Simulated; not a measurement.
# Pb2Tl4NiZrS8, r2SCAN: a self-consistent calculation at fixed positions

Program: an electronic-structure code (development build), plane waves with its own PAW datasets. The cell is a crystal's, with a point defect. It was generated, and needn't be a real material.

## Input

Lengths are in Å, energies in eV and positions fractional. Keys for the starting density, mixing and convergence are left out.

```yaml
crystal:
  lattice:
    - [-0.096636, 8.051241, -0.009487]
    - [7.809845, -4.116532, -0.370771]
    - [2.528123, -0.018613, -6.562185]
  atoms:
    - { symbol: Pb, position: [0.627202, 0.014961, 0.743591] }
    - { symbol: Pb, position: [0.395653, 0.018746, 0.229891] }
    - { symbol: Tl, position: [0.615824, 0.495739, 0.74657] }
    - { symbol: Tl, position: [0.106259, 0.488862, 0.722208] }
    - { symbol: Tl, position: [0.364166, 0.49537, 0.19144] }
    - { symbol: Tl, position: [0.855889, 0.494622, 0.260999] }
    - { symbol: Ni, position: [0.10416, 0.008411, 0.739174] }
    - { symbol: Zr, position: [0.870927, 0.987277, 0.248179] }
    - { symbol: S, position: [0.180362, 0.194261, 0.999979] }
    - { symbol: S, position: [0.012597, 0.810515, 0.47579] }
    - { symbol: S, position: [0.775249, 0.784488, 0.02623] }
    - { symbol: S, position: [0.998114, 0.193892, 0.496702] }
    - { symbol: S, position: [0.414128, 0.196875, 0.567042] }
    - { symbol: S, position: [0.250193, 0.783054, 0.962167] }
    - { symbol: S, position: [0.570869, 0.785888, 0.482108] }
    - { symbol: S, position: [0.763351, 0.205018, 0.043792] }
kpoints:
  mp_grid: { grid: [3, 3, 3], shift: [0.5, 0.5, 0.0] }
magnetization:
  spin_polarized: false
scf:
  occupations: { method: fermi_dirac }
  lower_state_search: "off"
hamiltonian:
  pseudopotentials: { kind: paw }
  xc: r2scan
basis:
  ecutwfc: 500
```

## Result

- Free energy: -86971.9132 eV per cell, -5435.7446 eV per atom (its zero depends on the PAW datasets)
- Energy extrapolated to zero smearing: -86971.7845 eV per cell
- Valence electrons: 158
- k-points at the start of the run: 14
- Spin: not polarised

Electrons near each atom are the smooth valence density's integral over a sphere (radii in Å: Pb 1.40, Tl 1.40, Ni 1.38, Zr 1.40, S 1.32). The spheres may overlap, only waves up to 11 Å⁻¹ are summed, and the values aren't ionic charges.

| Atom | Electrons |
|---|---|
| Pb 1 | 11.87 |
| Pb 2 | 11.85 |
| Tl 3 | 11.20 |
| Tl 4 | 11.17 |
| Tl 5 | 11.15 |
| Tl 6 | 11.15 |
| Ni 7 | 17.22 |
| Zr 8 | 10.12 |
| S 9 | 5.33 |
| S 10 | 5.30 |
| S 11 | 5.27 |
| S 12 | 5.26 |
| S 13 | 5.22 |
| S 14 | 5.16 |
| S 15 | 5.40 |
| S 16 | 5.40 |

Long-wave Fourier components of the smooth valence density, as its integral over the cell times exp(-iG·r), in electrons:

| h k l | d, Å | Re | Im |
|---|---|---|---|
| 0 1 0 | 7.106 | 18.1 | -4.00 |
| 1 -1 0 | 7.075 | 9.85 | -2.39 |
| 1 0 0 | 6.935 | 7.08 | -1.14 |
| 0 0 1 | 6.432 | 1.13 | 7.11 |
| 0 1 1 | 6.168 | 1.08 | 6.03 |
| 1 -1 -1 | 5.310 | -4.04 | -2.74 |
| 1 0 1 | 5.273 | 2.40 | 3.52 |
| 1 -1 1 | 4.351 | 1.17 | 8.08 |
| 1 0 -1 | 4.305 | -9.88 | -7.63 |
| 1 -2 -1 | 4.204 | -6.09 | -7.62 |
| 1 1 1 | 4.128 | 8.56 | 9.05 |
| 1 -2 0 | 4.125 | 4.74 | -4.97 |
| 1 1 0 | 4.042 | 1.04 | -4.37 |
| 0 1 -1 | 4.027 | -4.44 | -7.09 |

This state isn't known to be the ground state.
